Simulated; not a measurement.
# I2Sr4N2, a composed functional: a self-consistent calculation at fixed positions

Program: an electronic-structure code (development build), plane waves with its own PAW datasets. The cell is strained, with displaced atoms. It was generated, and needn't be a real material.

## Input

Lengths are in Å, energies in eV and positions fractional. Keys for the starting density, mixing and convergence are left out.

```yaml
crystal:
  lattice:
    - [6.010722, 3.522696, -0.16106]
    - [-1.987178, 3.494297, -0.014196]
    - [1.862666, 1.061427, 7.781323]
  atoms:
    - { symbol: I, position: [0.980666, 0.965226, 0.001989] }
    - { symbol: I, position: [0.454682, 0.479185, 0.069008] }
    - { symbol: Sr, position: [0.295284, 0.571332, 0.647975] }
    - { symbol: Sr, position: [0.765649, 0.989739, 0.701394] }
    - { symbol: Sr, position: [0.20082, 0.006624, 0.354057] }
    - { symbol: Sr, position: [0.71392, 0.543801, 0.336021] }
    - { symbol: "N", position: [0.968015, 0.450041, 0.484306] }
    - { symbol: "N", position: [0.541713, 0.027282, 0.461704] }
kpoints:
  mp_grid: { grid: [3, 5, 3], shift: [0.5, 0.5, 0.0] }
magnetization:
  spin_polarized: false
scf:
  occupations: { method: gaussian, width: 0.0383 }
  lower_state_search: "off"
hamiltonian:
  pseudopotentials: { kind: paw }
  xc:
    exchange: { pbe: { weight: 1.0, kappa: 0.544, mu: 0.2127 } }
    correlation: { pbe: { weight: 1.0, beta: 0.0496 } }
basis:
  ecutwfc: 420
```

## Result

- Free energy: -29949.6308 eV per cell, -3743.7038 eV per atom (its zero depends on the PAW datasets)
- Energy extrapolated to zero smearing: -29949.6308 eV per cell
- Valence electrons: 84
- k-points at the start of the run: 23
- Spin: not polarised

Electrons near each atom are the smooth valence density's integral over a sphere (radii in Å: I 1.40, Sr 1.40, N 1.02). The spheres may overlap, only waves up to 11 Å⁻¹ are summed, and the values aren't ionic charges.

| Atom | Electrons |
|---|---|
| I 1 | 15.17 |
| I 2 | 15.18 |
| Sr 3 | 8.06 |
| Sr 4 | 8.05 |
| Sr 5 | 8.16 |
| Sr 6 | 8.27 |
| N 7 | 4.63 |
| N 8 | 4.65 |

Long-wave Fourier components of the smooth valence density, as its integral over the cell times exp(-iG·r), in electrons:

| h k l | d, Å | Re | Im |
|---|---|---|---|
| 0 0 1 | 7.829 | 2.58 | -7.68 |
| 1 0 0 | 6.759 | -0.27 | 0.37 |
| 1 0 1 | 5.871 | 0.07 | 3.60 |
| 1 0 -1 | 4.593 | 3.80 | -6.23 |
| 0 1 0 | 4.019 | 0.77 | 3.48 |
| 0 0 2 | 3.914 | 17.4 | -4.93 |
| 1 0 2 | 3.813 | 0.15 | 5.96 |
| 0 1 -1 | 3.585 | 3.57 | -4.79 |
| 0 1 1 | 3.566 | -0.48 | 6.55 |
| 1 1 0 | 3.477 | 18.9 | 6.83 |
| 1 -1 0 | 3.433 | 18.9 | 2.23 |
| 2 0 1 | 3.420 | 16.4 | 3.45 |
| 2 0 0 | 3.379 | 8.52 | 6.77 |
| 1 1 1 | 3.328 | 9.04 | 8.80 |

This state isn't known to be the ground state.
